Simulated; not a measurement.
# As4Zr2, a composed functional: a self-consistent calculation at fixed positions

Program: an electronic-structure code (development build), plane waves with its own PAW datasets. The cell is a known structure type with other elements put in, at an estimated volume. It was generated, and needn't be a real material.

## Input

Lengths are in Å, energies in eV and positions fractional. Keys for the starting density, mixing and convergence are left out.

```yaml
crystal:
  lattice:
    - [3.776145, 0.0, 0.0]
    - [0.0, 3.776145, 0.0]
    - [0.0, 0.0, 7.924729]
  atoms:
    - { symbol: As, position: [0.0, 0.0, 0.0] }
    - { symbol: As, position: [0.5, 0.5, 0.0] }
    - { symbol: As, position: [0.5, 0.0, 0.64] }
    - { symbol: As, position: [0.0, 0.5, 0.36] }
    - { symbol: Zr, position: [0.5, 0.0, 0.28] }
    - { symbol: Zr, position: [0.0, 0.5, 0.72] }
kpoints:
  mp_grid: { grid: [5, 5, 3], shift: [0.0, 0.0, 0.5] }
magnetization:
  spin_polarized: false
scf:
  occupations: { method: fermi_dirac }
  lower_state_search: "off"
hamiltonian:
  pseudopotentials: { kind: paw }
  xc: { exchange: r2scan, correlation: pbe }
basis:
  ecutwfc: 500
```

## Result

- Free energy: -27850.8487 eV per cell, -4641.8081 eV per atom (its zero depends on the PAW datasets)
- Energy extrapolated to zero smearing: -27850.8286 eV per cell
- Valence electrons: 84
- k-points at the start of the run: 12
- Spin: not polarised

Electrons near each atom are the smooth valence density's integral over a sphere (radii in Å: As 1.40, Zr 1.40). The spheres may overlap, only waves up to 11 Å⁻¹ are summed, and the values aren't ionic charges.

| Atom | Electrons |
|---|---|
| As 1 | 14.24 |
| As 2 | 14.24 |
| As 3 | 14.33 |
| As 4 | 14.33 |
| Zr 5 | 9.98 |
| Zr 6 | 9.98 |

Long-wave Fourier components of the smooth valence density, as the integral over the cell of the density times exp(-iG·r), in electrons:

| h k l | d, Å | Re | Im |
|---|---|---|---|
| 0 0 1 | 7.925 | 6.10 | 0.00 |
| 0 0 2 | 3.962 | 4.69 | 0.00 |
| 0 1 1 | 3.409 | 0.00 | 3.66 |
| 0 1 -1 | 3.409 | 0.00 | -3.66 |
| 1 0 1 | 3.409 | 0.00 | -3.66 |
| 1 0 -1 | 3.409 | 0.00 | 3.66 |
| 0 1 2 | 2.734 | 0.00 | -14.8 |
| 0 1 -2 | 2.734 | 0.00 | 14.8 |
| 1 0 2 | 2.734 | 0.00 | 14.8 |
| 1 0 -2 | 2.734 | 0.00 | -14.8 |
| 1 1 0 | 2.670 | -10.0 | 0.00 |
| 1 -1 0 | 2.670 | -10.0 | 0.00 |
| 0 0 3 | 2.642 | 39.7 | 0.00 |
| 1 1 1 | 2.530 | 30.9 | 0.00 |

This state isn't known to be the ground state.
